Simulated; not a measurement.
# Co2Sb2S2, r2SCAN +U: a self-consistent calculation at fixed positions

Program: an electronic-structure code (development build), plane waves with its own PAW datasets. The cell is strained, with displaced atoms. It was generated, and needn't be a real material.

## Input

Lengths are in Å, energies in eV and positions fractional. Keys for the starting density, mixing and convergence are left out.

```yaml
crystal:
  lattice:
    - [4.99953, 0.078211, 0.016662]
    - [0.093924, 6.087958, 0.084841]
    - [0.012337, 0.052308, 3.537417]
  atoms:
    - { symbol: Co, position: [0.27882, 0.004712, 0.016297], spin: 3.0 }
    - { symbol: Co, position: [0.697973, 0.483009, 0.501574], spin: 3.0 }
    - { symbol: Sb, position: [0.0296, 0.400966, 0.971805] }
    - { symbol: Sb, position: [0.965135, 0.864196, 0.485035] }
    - { symbol: S, position: [0.466223, 0.648764, 0.019287] }
    - { symbol: S, position: [0.575585, 0.132245, 0.537566] }
kpoints:
  mp_grid: { grid: [4, 3, 5], shift: [0.5, 0.0, 0.5] }
magnetization:
  spin_polarized: true
scf:
  occupations: { method: fermi_dirac }
hamiltonian:
  pseudopotentials: { kind: paw }
  xc: r2scan
  hubbard:
    projectors: all-electron-ortho-atomic
    sites: [{ species: Co, l: d, u_eff: 2.16 }]
basis:
  ecutwfc: 500
```

## Result

- Free energy: -25071.5796 eV per cell, -4178.5966 eV per atom (its zero depends on the PAW datasets)
- Energy extrapolated to zero smearing: -25071.5504 eV per cell
- Valence electrons: 76
- k-points at the start of the run: 30
- Spin: collinear
- Total spin moment of the cell: about 2.7 μB

Electrons near each atom are the smooth valence density's integral over a sphere (radii in Å: Co 1.39, Sb 1.40, S 1.32). The spheres may overlap, only waves up to 11 Å⁻¹ are summed, and the values aren't ionic charges. The spin moments are the program's own, from other spheres that don't overlap.

| Atom | Electrons | Spin moment, μB |
|---|---|---|
| Co 1 | 16.71 | 1.91 |
| Co 2 | 17.09 | 1.14 |
| Sb 3 | 13.17 | -0.10 |
| Sb 4 | 13.18 | -0.06 |
| S 5 | 5.44 | 0.01 |
| S 6 | 5.46 | 0.04 |

Long-wave Fourier components of the smooth valence density, as the integral over the cell of the density times exp(-iG·r), in electrons:

| h k l | d, Å | Re | Im |
|---|---|---|---|
| 0 1 0 | 6.084 | -1.58 | 0.35 |
| 1 0 0 | 4.998 | 7.64 | 0.99 |
| 1 1 0 | 3.922 | 0.24 | -20.7 |
| 1 -1 0 | 3.804 | 0.30 | -24.0 |
| 0 0 1 | 3.536 | -0.14 | -0.07 |
| 0 1 1 | 3.096 | 11.2 | -9.53 |
| 0 2 0 | 3.042 | 25.7 | 14.1 |
| 0 1 -1 | 3.020 | 6.80 | -4.20 |
| 1 0 1 | 2.895 | 0.20 | -28.2 |
| 1 0 -1 | 2.878 | 2.73 | -29.5 |
| 1 1 1 | 2.657 | -16.6 | -15.9 |
| 1 2 0 | 2.635 | -6.34 | 16.8 |
| 1 -1 -1 | 2.607 | -11.0 | 14.4 |
| 1 1 -1 | 2.596 | -15.5 | -12.2 |

This state isn't known to be the ground state.
